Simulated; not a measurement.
# Ce5H10, LDA: a self-consistent calculation at fixed positions

Program: an electronic-structure code (development build), plane waves with its own PAW datasets. The cell is a slab in vacuum. It was generated, and needn't be a real material.

## Input

Lengths are in Å, energies in eV and positions fractional. Keys for the starting density, mixing and convergence are left out.

```yaml
crystal:
  lattice:
    - [3.993858, 0.0, 0.0]
    - [2.003559, -3.486831, 0.0]
    - [0.0, 0.0, 28.575747]
  atoms:
    - { symbol: Ce, position: [0.136837, 0.165057, 0.056598] }
    - { symbol: Ce, position: [0.462555, 0.615907, 0.176551] }
    - { symbol: Ce, position: [0.895076, 0.839549, 0.287544] }
    - { symbol: Ce, position: [0.221435, 0.201633, 0.398854] }
    - { symbol: Ce, position: [0.484383, 0.549394, 0.521308] }
    - { symbol: H, position: [0.574358, 0.557912, 0.087802] }
    - { symbol: H, position: [0.891522, 0.815404, 0.189511] }
    - { symbol: H, position: [0.197867, 0.24114, 0.310644] }
    - { symbol: H, position: [0.521754, 0.604421, 0.433863] }
    - { symbol: H, position: [0.939473, 0.779351, 0.542478] }
    - { symbol: H, position: [0.836535, 0.780538, 0.033024] }
    - { symbol: H, position: [0.190269, 0.26495, 0.136663] }
    - { symbol: H, position: [0.526161, 0.536378, 0.259187] }
    - { symbol: H, position: [0.878162, 0.852074, 0.378865] }
    - { symbol: H, position: [0.243704, 0.144273, 0.484375] }
kpoints:
  mp_grid: { grid: [5, 5, 1], shift: [0.5, 0.0, 0.0] }
magnetization:
  spin_polarized: false
scf:
  occupations: { method: gaussian, width: 0.1195 }
  lower_state_search: "off"
hamiltonian:
  pseudopotentials: { kind: paw }
  xc: lda
basis:
  ecutwfc: 420
```

## Result

- Free energy: -32146.8304 eV per cell, -2143.1220 eV per atom (its zero depends on the PAW datasets)
- Energy extrapolated to zero smearing: -32146.6314 eV per cell
- Valence electrons: 70
- k-points at the start of the run: 13
- Spin: not polarised

Electrons near each atom are the smooth valence density's integral over a sphere (radii in Å: Ce 1.40, H 0.66). The spheres may overlap, only waves up to 11 Å⁻¹ are summed, and the values aren't ionic charges.

| Atom | Electrons |
|---|---|
| Ce 1 | 9.28 |
| Ce 2 | 9.28 |
| Ce 3 | 9.25 |
| Ce 4 | 9.24 |
| Ce 5 | 9.29 |
| H 6 | 0.64 |
| H 7 | 0.67 |
| H 8 | 0.64 |
| H 9 | 0.61 |
| H 10 | 0.67 |
| H 11 | 0.63 |
| H 12 | 0.61 |
| H 13 | 0.64 |
| H 14 | 0.64 |
| H 15 | 0.62 |

Long-wave Fourier components of the smooth valence density, as its integral over the cell times exp(-iG·r), in electrons:

| h k l | d, Å | Re | Im |
|---|---|---|---|
| 0 0 1 | 28.576 | -8.84 | -37.0 |
| 0 0 2 | 14.288 | 7.30 | -4.22 |
| 0 0 3 | 9.525 | -6.04 | -6.82 |
| 0 0 4 | 7.144 | 5.42 | -8.59 |
| 0 0 5 | 5.715 | -2.64 | -0.71 |
| 0 0 6 | 4.763 | 1.21 | -12.7 |
| 0 0 7 | 4.082 | -0.01 | 0.63 |
| 0 0 8 | 3.572 | -7.91 | -22.3 |
| 0 1 0 | 3.487 | -2.66 | 1.91 |
| 1 1 0 | 3.469 | 1.64 | -5.69 |
| 1 0 0 | 3.463 | -1.17 | -7.76 |
| 0 1 1 | 3.461 | 6.30 | -2.32 |
| 0 1 -1 | 3.461 | 0.11 | -0.29 |
| 1 1 1 | 3.443 | -1.35 | -3.32 |

This state isn't known to be the ground state.
